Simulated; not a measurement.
# F12Ho4, a composed functional: a self-consistent calculation at fixed positions

Program: an electronic-structure code (development build), plane waves with its own PAW datasets. The cell is a known structure type with other elements put in, at an estimated volume. It was generated, and needn't be a real material.

## Input

Lengths are in Å, energies in eV and positions fractional. Keys for the starting density, mixing and convergence are left out.

```yaml
crystal:
  lattice:
    - [6.415597, 0.0, 0.0]
    - [0.0, 6.845076, 0.0]
    - [0.0, 0.0, 4.318436]
  atoms:
    - { symbol: F, position: [0.522, 0.25, 0.584] }
    - { symbol: F, position: [0.978, 0.75, 0.084] }
    - { symbol: F, position: [0.022, 0.25, 0.916] }
    - { symbol: F, position: [0.478, 0.75, 0.416] }
    - { symbol: Ho, position: [0.368, 0.25, 0.061] }
    - { symbol: Ho, position: [0.132, 0.75, 0.561] }
    - { symbol: Ho, position: [0.868, 0.25, 0.439] }
    - { symbol: Ho, position: [0.632, 0.75, 0.939] }
    - { symbol: F, position: [0.165, 0.066, 0.384] }
    - { symbol: F, position: [0.335, 0.934, 0.884] }
    - { symbol: F, position: [0.665, 0.434, 0.116] }
    - { symbol: F, position: [0.835, 0.566, 0.616] }
    - { symbol: F, position: [0.835, 0.934, 0.616] }
    - { symbol: F, position: [0.665, 0.066, 0.116] }
    - { symbol: F, position: [0.335, 0.566, 0.884] }
    - { symbol: F, position: [0.165, 0.434, 0.384] }
kpoints:
  mp_grid: { grid: [3, 3, 4], shift: [0.5, 0.5, 0.0] }
magnetization:
  spin_polarized: false
scf:
  occupations: { method: fermi_dirac, width: 0.0809 }
  lower_state_search: "off"
hamiltonian:
  pseudopotentials: { kind: paw }
  xc: { exchange: { slater: 0.61, pbe: 0.39 }, correlation: lda }
basis:
  ecutwfc: 420
```

## Result

- Free energy: -54516.9235 eV per cell, -3407.3077 eV per atom (its zero depends on the PAW datasets)
- Energy extrapolated to zero smearing: -54515.7234 eV per cell
- Valence electrons: 168
- k-points at the start of the run: 12
- Spin: not polarised

Electrons near each atom are the smooth valence density's integral over a sphere (radii in Å: F 0.96, Ho 1.40). The spheres may overlap, only waves up to 11 Å⁻¹ are summed, and the values aren't ionic charges.

| Atom | Electrons |
|---|---|
| F 1 | 6.72 |
| F 2 | 6.72 |
| F 3 | 6.72 |
| F 4 | 6.72 |
| Ho 5 | 18.85 |
| Ho 6 | 18.85 |
| Ho 7 | 18.85 |
| Ho 8 | 18.85 |
| F 9 | 6.74 |
| F 10 | 6.74 |
| F 11 | 6.74 |
| F 12 | 6.74 |
| F 13 | 6.74 |
| F 14 | 6.74 |
| F 15 | 6.74 |
| F 16 | 6.74 |

Long-wave Fourier components of the smooth valence density, as its integral over the cell times exp(-iG·r), in electrons:

| h k l | d, Å | Re | Im |
|---|---|---|---|
| 0 1 1 | 3.652 | -23.4 | 0.00 |
| 0 1 -1 | 3.652 | 23.4 | 0.00 |
| 1 0 1 | 3.583 | -35.1 | 0.00 |
| 1 0 -1 | 3.583 | -35.1 | 0.00 |
| 0 2 0 | 3.422 | -50.0 | 0.00 |
| 2 0 0 | 3.208 | -4.86 | 0.00 |
| 1 1 1 | 3.174 | -29.1 | 0.00 |
| 1 1 -1 | 3.174 | -29.1 | 0.00 |
| 1 -1 1 | 3.174 | 29.1 | 0.00 |
| 1 -1 -1 | 3.174 | 29.1 | 0.00 |
| 2 1 0 | 2.905 | 31.2 | 0.00 |
| 2 -1 0 | 2.905 | -31.2 | 0.00 |
| 2 0 1 | 2.575 | -2.79 | 0.00 |
| 2 0 -1 | 2.575 | 2.79 | 0.00 |

This state isn't known to be the ground state.
